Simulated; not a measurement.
# ThIr5, PBE: a self-consistent calculation at fixed positions

Program: an electronic-structure code (development build), plane waves with its own PAW datasets. The cell is strained, with displaced atoms. It was generated, and needn't be a real material.

## Input

Lengths are in Å, energies in eV and positions fractional. Keys for the starting density, mixing and convergence are left out.

```yaml
crystal:
  lattice:
    - [5.323723, -0.012417, 0.124309]
    - [-2.672615, 4.669963, -0.084799]
    - [0.099866, -0.021006, 4.240799]
  atoms:
    - { symbol: Th, position: [0.997096, 0.970416, 0.98107] }
    - { symbol: Ir, position: [0.535881, 0.008862, 0.468617] }
    - { symbol: Ir, position: [0.496169, 0.487375, 0.520358] }
    - { symbol: Ir, position: [0.996795, 0.518514, 0.530811] }
    - { symbol: Ir, position: [0.307497, 0.645726, 0.00781] }
    - { symbol: Ir, position: [0.686244, 0.322765, 0.004938] }
kpoints:
  mp_grid: { grid: [4, 4, 4], shift: [0.0, 0.5, 0.5] }
magnetization:
  spin_polarized: false
scf:
  occupations: { method: fermi_dirac }
  lower_state_search: "off"
hamiltonian:
  pseudopotentials: { kind: paw }
  xc: pbe
basis:
  ecutwfc: 420
```

## Result

- Free energy: -72912.0961 eV per cell, -12152.0160 eV per atom (its zero depends on the PAW datasets)
- Energy extrapolated to zero smearing: -72911.9812 eV per cell
- Valence electrons: 97
- k-points at the start of the run: 32
- Spin: not polarised

Electrons near each atom are the smooth valence density's integral over a sphere (radii in Å: Th 1.40, Ir 1.40). The spheres may overlap, only waves up to 11 Å⁻¹ are summed, and the values aren't ionic charges.

| Atom | Electrons |
|---|---|
| Th 1 | 8.58 |
| Ir 2 | 16.21 |
| Ir 3 | 16.16 |
| Ir 4 | 16.37 |
| Ir 5 | 16.26 |
| Ir 6 | 16.35 |

Long-wave Fourier components of the smooth valence density, as its integral over the cell times exp(-iG·r), in electrons:

| h k l | d, Å | Re | Im |
|---|---|---|---|
| 0 1 0 | 4.664 | -20.4 | -0.28 |
| 1 -1 0 | 4.629 | -21.8 | -0.26 |
| 1 0 0 | 4.612 | -15.8 | 2.88 |
| 0 0 1 | 4.237 | -5.63 | 1.36 |
| 1 -1 1 | 3.199 | 2.74 | 2.88 |
| 1 0 1 | 3.178 | 6.84 | 1.19 |
| 0 1 -1 | 3.151 | 3.62 | 4.32 |
| 0 1 1 | 3.121 | 3.09 | -4.48 |
| 1 0 -1 | 3.066 | 5.95 | -5.66 |
| 1 -1 -1 | 3.057 | 0.53 | -1.75 |
| 1 -2 0 | 2.689 | 10.8 | 0.27 |
| 1 1 0 | 2.679 | 11.4 | 6.86 |
| 2 -1 0 | 2.660 | 10.2 | -5.86 |
| 0 2 0 | 2.332 | 16.9 | -1.94 |

This state isn't known to be the ground state.
